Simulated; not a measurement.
# Li2Au2Sn2, a composed functional: a self-consistent calculation at fixed positions

Program: an electronic-structure code (development build), plane waves with its own PAW datasets. The cell is strained, with displaced atoms. It was generated, and needn't be a real material.

## Input

Lengths are in Å, energies in eV and positions fractional. Keys for the starting density, mixing and convergence are left out.

```yaml
crystal:
  lattice:
    - [2.325551, 3.981758, -0.002033]
    - [-2.336984, 3.98836, 0.073929]
    - [-0.09818, 0.053651, 5.969892]
  atoms:
    - { symbol: Li, position: [0.990689, 0.017901, 0.028078] }
    - { symbol: Li, position: [0.940168, 0.037504, 0.437975] }
    - { symbol: Au, position: [0.252085, 0.269087, 0.233575] }
    - { symbol: Au, position: [0.671423, 0.693866, 0.724866] }
    - { symbol: Sn, position: [0.598109, 0.767705, 0.217024] }
    - { symbol: Sn, position: [0.381334, 0.300328, 0.700555] }
kpoints:
  mp_grid: { grid: [3, 3, 2], shift: [0, 0, 0] }
magnetization:
  spin_polarized: false
scf:
  occupations: { method: fermi_dirac }
hamiltonian:
  pseudopotentials: { kind: paw }
  xc:
    exchange: pbe
    correlation: pbe
    exx: { coeff: 0.431, omega: 0.258 }
basis:
  ecutwfc: 420
```

## Result

The hybrid ran on the mesh above. Its free energy and density were then corrected to a 5×5×3 mesh, by adding the change that a PBE run showed between the two meshes.

- Free energy: -38779.8856 eV per cell, -6463.3143 eV per atom (its zero depends on the PAW datasets)
- Valence electrons: 72
- k-points at the start of the run: 10
- Spin: not polarised

Electrons near each atom are the smooth valence density's integral over a sphere (radii in Å: Li 1.40, Au 1.40, Sn 1.40). The spheres may overlap, only waves up to 11 Å⁻¹ are summed, and the values aren't ionic charges.

| Atom | Electrons |
|---|---|
| Li 1 | 2.88 |
| Li 2 | 2.86 |
| Au 3 | 18.46 |
| Au 4 | 18.05 |
| Sn 5 | 12.94 |
| Sn 6 | 12.35 |

Long-wave Fourier components of the smooth valence density, as its integral over the cell times exp(-iG·r), in electrons:

| h k l | d, Å | Re | Im |
|---|---|---|---|
| 0 0 1 | 5.967 | -1.94 | -1.82 |
| 0 1 0 | 4.027 | -4.41 | -1.07 |
| 1 0 0 | 4.019 | -18.4 | -1.80 |
| 1 1 0 | 3.985 | -30.2 | -7.09 |
| 0 1 1 | 3.397 | -6.47 | -6.25 |
| 1 0 -1 | 3.363 | 14.6 | 5.24 |
| 1 1 1 | 3.341 | -2.90 | 2.89 |
| 1 0 1 | 3.304 | -11.1 | -6.71 |
| 1 1 -1 | 3.287 | 3.01 | -7.83 |
| 0 1 -1 | 3.282 | 9.75 | 8.84 |
| 0 0 2 | 2.983 | -33.6 | -13.4 |
| 0 1 2 | 2.441 | 7.74 | 2.06 |
| 1 0 -2 | 2.418 | 16.6 | -4.91 |
| 1 1 2 | 2.409 | 23.1 | 12.8 |

This state isn't known to be the ground state.
